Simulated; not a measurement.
# Si2O6Na4, LDA: a self-consistent calculation at fixed positions

Program: an electronic-structure code (development build), plane waves with its own PAW datasets. The cell matches entry 2310858 of the Crystallography Open Database, at 1.047 times its volume per atom.

## Input

Lengths are in Å, energies in eV and positions fractional. Keys for the starting density, mixing and convergence are left out.

```yaml
crystal:
  lattice:
    - [5.29592159, 3.05670642, 0.0]
    - [5.29592159, -3.05670642, 0.0]
    - [0.0, 0.0, -4.88463717]
  atoms:
    - { symbol: Si, position: [0.166, 0.834, 0.437] }
    - { symbol: Si, position: [0.834, 0.166, 0.937] }
    - { symbol: O, position: [0.416, 0.844, 0.5] }
    - { symbol: O, position: [0.584, 0.156, 0.0] }
    - { symbol: O, position: [0.156, 0.584, 0.5] }
    - { symbol: O, position: [0.844, 0.416, 0.0] }
    - { symbol: Na, position: [0.505, 0.827, 0.0] }
    - { symbol: Na, position: [0.495, 0.173, 0.5] }
    - { symbol: Na, position: [0.173, 0.495, 0.0] }
    - { symbol: Na, position: [0.827, 0.505, 0.5] }
    - { symbol: O, position: [0.077, 0.923, 0.105] }
    - { symbol: O, position: [0.923, 0.077, 0.605] }
kpoints:
  mp_grid: { grid: [4, 4, 4], shift: [0.0, 0.0, 0.5] }
magnetization:
  spin_polarized: false
scf:
  occupations: { method: fermi_dirac }
  lower_state_search: "off"
hamiltonian:
  pseudopotentials: { kind: paw }
  xc: lda
basis:
  ecutwfc: 420
```

## Result

- Free energy: -10428.9060 eV per cell, -869.0755 eV per atom (its zero depends on the PAW datasets)
- Energy extrapolated to zero smearing: -10428.9060 eV per cell
- Valence electrons: 80
- k-points at the start of the run: 14
- Spin: not polarised

Electrons near each atom are the smooth valence density's integral over a sphere (radii in Å: Si 1.40, O 0.95, Na 1.40). The spheres may overlap, only waves up to 11 Å⁻¹ are summed, and the values aren't ionic charges.

| Atom | Electrons |
|---|---|
| Si 1 | 7.04 |
| Si 2 | 7.04 |
| O 3 | 5.79 |
| O 4 | 5.79 |
| O 5 | 5.79 |
| O 6 | 5.79 |
| Na 7 | 8.41 |
| Na 8 | 8.41 |
| Na 9 | 8.41 |
| Na 10 | 8.41 |
| O 11 | 5.88 |
| O 12 | 5.88 |

Long-wave Fourier components of the smooth valence density, as its integral over the cell times exp(-iG·r), in electrons:

| h k l | d, Å | Re | Im |
|---|---|---|---|
| 1 1 0 | 5.296 | -1.01 | 0.00 |
| 0 1 0 | 5.295 | 0.38 | 0.00 |
| 1 0 0 | 5.295 | 0.38 | 0.00 |
| 0 1 1 | 3.590 | 3.77 | 0.09 |
| 0 1 -1 | 3.590 | -3.77 | 0.09 |
| 1 0 1 | 3.590 | -3.77 | -0.09 |
| 1 0 -1 | 3.590 | 3.77 | -0.09 |
| 1 2 0 | 3.057 | 26.6 | 0.00 |
| 2 1 0 | 3.057 | 26.6 | 0.00 |
| 1 -1 0 | 3.057 | -24.3 | 0.00 |
| 2 2 0 | 2.648 | -20.3 | 0.00 |
| 0 2 0 | 2.647 | 10.5 | 0.00 |
| 2 0 0 | 2.647 | 10.5 | 0.00 |
| 1 2 1 | 2.592 | 2.63 | -6.81 |

This state isn't known to be the ground state.
